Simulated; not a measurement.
# SiPt3, r2SCAN: a self-consistent calculation at fixed positions

Program: an electronic-structure code (development build), plane waves with its own PAW datasets. The system is an isolated atom, molecule or cluster in a periodic box.

## Input

Lengths are in Å, energies in eV and positions fractional. Keys for the starting density, mixing and convergence are left out.

```yaml
crystal:
  lattice:
    - [11.200259, 0.0, 0.0]
    - [0.0, 11.200259, 0.0]
    - [0.0, 0.0, 11.200259]
  atoms:
    - { symbol: Si, position: [0.5, 0.5, 0.5] }
    - { symbol: Pt, position: [0.5, 0.678778267, 0.604131094] }
    - { symbol: Pt, position: [0.5, 0.321221733, 0.604131094] }
    - { symbol: Pt, position: [0.678778267, 0.5, 0.604131094] }
kpoints:
  mp_grid: { grid: [1, 1, 1], shift: [0.0, 0.0, 0.0] }
magnetization:
  spin_polarized: false
scf:
  occupations: { method: fermi_dirac }
  lower_state_search: "off"
hamiltonian:
  pseudopotentials: { kind: paw }
  xc: r2scan
basis:
  ecutwfc: 500
```

## Result

- Free energy: -38240.0619 eV per cell, -9560.0155 eV per atom (its zero depends on the PAW datasets)
- Energy extrapolated to zero smearing: -38239.9158 eV per cell
- Valence electrons: 58
- k-points at the start of the run: 1
- Spin: not polarised

Electrons near each atom are the smooth valence density's integral over a sphere (radii in Å: Si 1.40, Pt 1.40). The spheres may overlap, only waves up to 11 Å⁻¹ are summed, and the values aren't ionic charges.

| Atom | Electrons |
|---|---|
| Si 1 | 3.49 |
| Pt 2 | 16.79 |
| Pt 3 | 16.79 |
| Pt 4 | 16.77 |

Long-wave Fourier components of the smooth valence density, as its integral over the cell times exp(-iG·r), in electrons:

| h k l | d, Å | Re | Im |
|---|---|---|---|
| 0 0 1 | 11.200 | -44.8 | 31.5 |
| 0 1 0 | 11.200 | -36.0 | 0.00 |
| 1 0 0 | 11.200 | -45.8 | 15.7 |
| 0 1 1 | 7.920 | 27.9 | -19.0 |
| 0 1 -1 | 7.920 | 27.9 | 19.0 |
| 1 0 1 | 7.920 | 26.3 | -36.6 |
| 1 0 -1 | 7.920 | 44.6 | 12.7 |
| 1 1 0 | 7.920 | 25.1 | -14.9 |
| 1 -1 0 | 7.920 | 25.1 | -14.9 |
| 1 1 1 | 6.466 | -10.9 | 24.3 |
| 1 1 -1 | 6.466 | -28.3 | -1.46 |
| 1 -1 1 | 6.466 | -10.9 | 24.3 |
| 1 -1 -1 | 6.466 | -28.3 | -1.46 |
| 0 0 2 | 5.600 | 14.8 | -44.5 |

This state isn't known to be the ground state.
